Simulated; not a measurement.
# Cd2FP2, a composed functional: a self-consistent calculation at fixed positions

Program: an electronic-structure code (development build), plane waves with its own PAW datasets. The cell is a known structure type with other elements put in, at an estimated volume, with no exact symmetry. It was generated, and needn't be a real material.

## Input

Lengths are in Å, energies in eV and positions fractional. Keys for the starting density, mixing and convergence are left out.

```yaml
crystal:
  lattice:
    - [2.1450914, 3.55534826, -0.01903489]
    - [-2.06905226, 3.51144731, 0.08103084]
    - [-0.16449877, 0.05884087, 6.48543209]
  atoms:
    - { symbol: Cd, position: [0.332183, 0.317303, 0.63742] }
    - { symbol: Cd, position: [0.667613, 0.611941, 0.353606] }
    - { symbol: F, position: [0.9999, 0.984135, 0.998597] }
    - { symbol: P, position: [0.323519, 0.347613, 0.252933] }
    - { symbol: P, position: [0.687486, 0.658815, 0.772583] }
kpoints:
  mp_grid: { grid: [3, 3, 2], shift: [0, 0, 0] }
magnetization:
  spin_polarized: false
scf:
  occupations: { method: fermi_dirac }
hamiltonian:
  pseudopotentials: { kind: paw }
  xc:
    exchange: hjs_pbesol
    correlation: pbesol
    exx: { coeff: 0.35, omega: 0.25 }
basis:
  ecutwfc: 420
```

## Result

The hybrid ran on the mesh above. Its free energy and density were then corrected to a 5×5×3 mesh, by adding the change that a PBEsol run showed between the two meshes.

- Free energy: -18724.8025 eV per cell, -3744.9605 eV per atom (its zero depends on the PAW datasets)
- Valence electrons: 57
- k-points at the start of the run: 10
- Spin: not polarised

Electrons near each atom are the smooth valence density's integral over a sphere (radii in Å: Cd 1.40, F 0.96, P 1.39). The spheres may overlap, only waves up to 11 Å⁻¹ are summed, and the values aren't ionic charges.

| Atom | Electrons |
|---|---|
| Cd 1 | 18.97 |
| Cd 2 | 19.01 |
| F 3 | 6.63 |
| P 4 | 4.43 |
| P 5 | 4.14 |

Long-wave Fourier components of the smooth valence density, as its integral over the cell times exp(-iG·r), in electrons:

| h k l | d, Å | Re | Im |
|---|---|---|---|
| 0 0 1 | 6.479 | -15.4 | -0.64 |
| 1 0 0 | 3.651 | -10.8 | 0.00 |
| 0 1 0 | 3.582 | -14.1 | -3.38 |
| 1 1 0 | 3.532 | -7.87 | -1.84 |
| 0 0 2 | 3.239 | -4.09 | 0.40 |
| 1 0 -1 | 3.227 | -1.03 | 0.36 |
| 0 1 1 | 3.205 | 29.6 | 7.92 |
| 1 0 1 | 3.137 | 29.6 | 1.25 |
| 1 1 1 | 3.126 | -3.68 | -3.02 |
| 1 1 -1 | 3.077 | 28.4 | 5.53 |
| 0 1 -1 | 3.069 | 2.05 | -0.67 |
| 0 1 2 | 2.467 | -8.74 | -3.77 |
| 1 0 -2 | 2.464 | 27.6 | -1.18 |
| 1 1 2 | 2.410 | 27.0 | 6.54 |

This state isn't known to be the ground state.
